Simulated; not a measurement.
# Cu2F2, HSE06: a self-consistent calculation at fixed positions

Program: an electronic-structure code (development build), plane waves with its own PAW datasets. The cell is a known structure type with other elements put in, at an estimated volume. It was generated, and needn't be a real material.

## Input

Lengths are in Å, energies in eV and positions fractional. Keys for the starting density, mixing and convergence are left out.

```yaml
crystal:
  lattice:
    - [2.42815794, 1.7743688, 0.0]
    - [2.42815794, -1.7743688, 0.0]
    - [0.88135718, 0.0, -5.24427523]
  atoms:
    - { symbol: Cu, position: [0.5, 0.0, 0.0], spin: 1.0 }
    - { symbol: Cu, position: [0.0, 0.5, 0.5], spin: 1.0 }
    - { symbol: F, position: [0.4184, 0.5816, 0.75] }
    - { symbol: F, position: [0.5816, 0.4184, 0.25] }
kpoints:
  mp_grid: { grid: [4, 4, 2], shift: [0, 0, 0] }
magnetization:
  spin_polarized: true
scf:
  occupations: { method: fermi_dirac }
hamiltonian:
  pseudopotentials: { kind: paw }
  xc: hse06
basis:
  ecutwfc: 420
```

## Result

The hybrid ran on the mesh above. Its free energy and density were then corrected to a 6×6×4 mesh, by adding the change that a PBE run showed between the two meshes.

- Free energy: -14862.7651 eV per cell, -3715.6913 eV per atom (its zero depends on the PAW datasets)
- Valence electrons: 52
- k-points at the start of the run: 14
- Spin: collinear, with every site's spin moment under 0.01 μB

Electrons near each atom are the smooth valence density's integral over a sphere (radii in Å: Cu 1.40, F 0.96). The spheres may overlap, only waves up to 11 Å⁻¹ are summed, and the values aren't ionic charges.

| Atom | Electrons |
|---|---|
| Cu 1 | 18.68 |
| Cu 2 | 18.68 |
| F 3 | 6.79 |
| F 4 | 6.79 |

Long-wave Fourier components of the smooth valence density, as its integral over the cell times exp(-iG·r), in electrons:

| h k l | d, Å | Re | Im |
|---|---|---|---|
| 0 1 0 | 2.851 | -9.21 | 0.00 |
| 1 0 0 | 2.851 | -9.21 | 0.00 |
| 0 0 2 | 2.622 | 17.4 | 0.00 |
| 0 1 1 | 2.616 | 22.5 | 0.00 |
| 1 0 1 | 2.616 | -22.5 | 0.00 |
| 0 1 -1 | 2.407 | 31.0 | 0.00 |
| 1 0 -1 | 2.407 | -31.0 | 0.00 |
| 1 1 0 | 2.395 | -16.7 | 0.00 |
| 0 1 2 | 2.033 | 7.11 | 0.00 |
| 1 0 2 | 2.033 | 7.11 | 0.00 |
| 1 1 2 | 1.935 | -30.3 | 0.00 |
| 0 1 -2 | 1.842 | 6.36 | 0.00 |
| 1 0 -2 | 1.842 | 6.36 | 0.00 |
| 1 -1 0 | 1.774 | -17.4 | 0.00 |

This state isn't known to be the ground state.
